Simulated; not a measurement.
# O18Li12Si6, r2SCAN: a self-consistent calculation at fixed positions

Program: an electronic-structure code (development build), plane waves with its own PAW datasets. The cell is a slab in vacuum. It was generated, and needn't be a real material.

## Input

Lengths are in Å, energies in eV and positions fractional. Keys for the starting density, mixing and convergence are left out.

```yaml
crystal:
  lattice:
    - [5.312531, 0.0, 0.0]
    - [0.176107, 4.534211, 0.0]
    - [0.0, 0.0, 29.08972825]
  atoms:
    - { symbol: O, position: [0.213411, 0.545835, 0.29219936] }
    - { symbol: O, position: [0.712671, 0.528553, 0.44752676] }
    - { symbol: O, position: [0.187224, 0.513246, 0.60141039] }
    - { symbol: O, position: [0.596747, 0.049206, 0.30787429] }
    - { symbol: O, position: [0.095933, 0.019444, 0.45930613] }
    - { symbol: O, position: [0.600555, 0.032199, 0.61226603] }
    - { symbol: O, position: [0.261366, 0.539782, 0.40311728] }
    - { symbol: O, position: [0.768768, 0.519566, 0.55506662] }
    - { symbol: O, position: [0.256665, 0.510586, 0.70780064] }
    - { symbol: O, position: [0.029453, 0.048072, 0.34667727] }
    - { symbol: O, position: [0.509975, 0.046263, 0.50173159] }
    - { symbol: O, position: [0.005114, 0.003659, 0.65370538] }
    - { symbol: O, position: [0.589753, 0.119357, 0.39289883] }
    - { symbol: O, position: [0.101578, 0.11898, 0.54429275] }
    - { symbol: O, position: [0.57168, 0.095148, 0.69675621] }
    - { symbol: O, position: [0.690049, 0.651685, 0.36151358] }
    - { symbol: O, position: [0.192413, 0.625547, 0.51234365] }
    - { symbol: O, position: [0.670282, 0.609857, 0.66615901] }
    - { symbol: Li, position: [0.238789, 0.005541, 0.2955791] }
    - { symbol: Li, position: [0.736898, 0.960674, 0.44985634] }
    - { symbol: Li, position: [0.217685, 0.960353, 0.60021695] }
    - { symbol: Li, position: [0.578713, 0.514941, 0.30376718] }
    - { symbol: Li, position: [0.06712, 0.476111, 0.45372239] }
    - { symbol: Li, position: [0.560015, 0.46327, 0.60750067] }
    - { symbol: Li, position: [0.250186, 0.001058, 0.40044046] }
    - { symbol: Li, position: [0.735205, 0.983285, 0.55538437] }
    - { symbol: Li, position: [0.238627, 0.957952, 0.70405511] }
    - { symbol: Li, position: [0.053433, 0.490015, 0.35203513] }
    - { symbol: Li, position: [0.550101, 0.470688, 0.5036878] }
    - { symbol: Li, position: [0.021707, 0.466173, 0.65665528] }
    - { symbol: Si, position: [0.560194, 0.456781, 0.40191878] }
    - { symbol: Si, position: [0.066616, 0.44137, 0.55327561] }
    - { symbol: Si, position: [0.540776, 0.406947, 0.70656505] }
    - { symbol: Si, position: [0.72992, 0.94797, 0.35016405] }
    - { symbol: Si, position: [0.242076, 0.944458, 0.50312057] }
    - { symbol: Si, position: [0.711371, 0.910572, 0.65373656] }
kpoints:
  mp_grid: { grid: [4, 4, 1], shift: [0.5, 0.0, 0.0] }
magnetization:
  spin_polarized: false
scf:
  occupations: { method: fermi_dirac }
  lower_state_search: "off"
hamiltonian:
  pseudopotentials: { kind: paw }
  xc: r2scan
efield:
  axis: 3
  dipole_correction: true
basis:
  ecutwfc: 500
```

## Result

- Free energy: -16564.8292 eV per cell, -460.1341 eV per atom (its zero depends on the PAW datasets)
- Energy extrapolated to zero smearing: -16564.6529 eV per cell
- Valence electrons: 168
- k-points at the start of the run: 8
- Spin: not polarised

Electrons near each atom are the smooth valence density's integral over a sphere (radii in Å: O 0.95, Li 1.40, Si 1.40). The spheres may overlap, only waves up to 11 Å⁻¹ are summed, and the values aren't ionic charges.

| Atom | Electrons |
|---|---|
| O 1 | 5.45 |
| O 2 | 5.92 |
| O 3 | 5.92 |
| O 4 | 5.96 |
| O 5 | 5.98 |
| O 6 | 6.05 |
| O 7 | 5.90 |
| O 8 | 5.90 |
| O 9 | 5.85 |
| O 10 | 5.83 |
| O 11 | 5.97 |
| O 12 | 5.88 |
| O 13 | 6.14 |
| O 14 | 6.20 |
| O 15 | 6.17 |
| O 16 | 6.24 |
| O 17 | 6.17 |
| O 18 | 6.20 |
| Li 19 | 3.32 |
| Li 20 | 3.71 |
| Li 21 | 3.68 |
| Li 22 | 3.28 |
| Li 23 | 3.95 |
| Li 24 | 3.80 |
| Li 25 | 3.77 |
| Li 26 | 3.68 |
| Li 27 | 3.37 |
| Li 28 | 3.68 |
| Li 29 | 3.91 |
| Li 30 | 3.76 |
| Si 31 | 7.84 |
| Si 32 | 8.46 |
| Si 33 | 7.27 |
| Si 34 | 9.16 |
| Si 35 | 9.23 |
| Si 36 | 9.24 |

Long-wave Fourier components of the smooth valence density, as its integral over the cell times exp(-iG·r), in electrons:

| h k l | d, Å | Re | Im |
|---|---|---|---|
| 0 0 1 | 29.090 | -116 | 3.06 |
| 0 0 2 | 14.545 | 15.4 | -1.05 |
| 0 0 3 | 9.697 | 36.0 | -2.84 |
| 0 0 4 | 7.272 | -15.0 | 2.32 |
| 0 0 5 | 5.818 | -19.5 | 2.57 |
| 1 0 0 | 5.309 | -7.21 | -2.75 |
| 1 0 1 | 5.222 | 0.89 | 0.33 |
| 1 0 -1 | 5.222 | 1.27 | 1.04 |
| 1 0 2 | 4.987 | 7.68 | -3.58 |
| 1 0 -2 | 4.987 | 9.04 | 2.79 |
| 0 0 6 | 4.848 | 17.4 | -6.31 |
| 1 0 3 | 4.656 | -5.66 | 15.2 |
| 1 0 -3 | 4.656 | -9.76 | 0.45 |
| 0 1 0 | 4.534 | 0.94 | 0.01 |

This state isn't known to be the ground state.
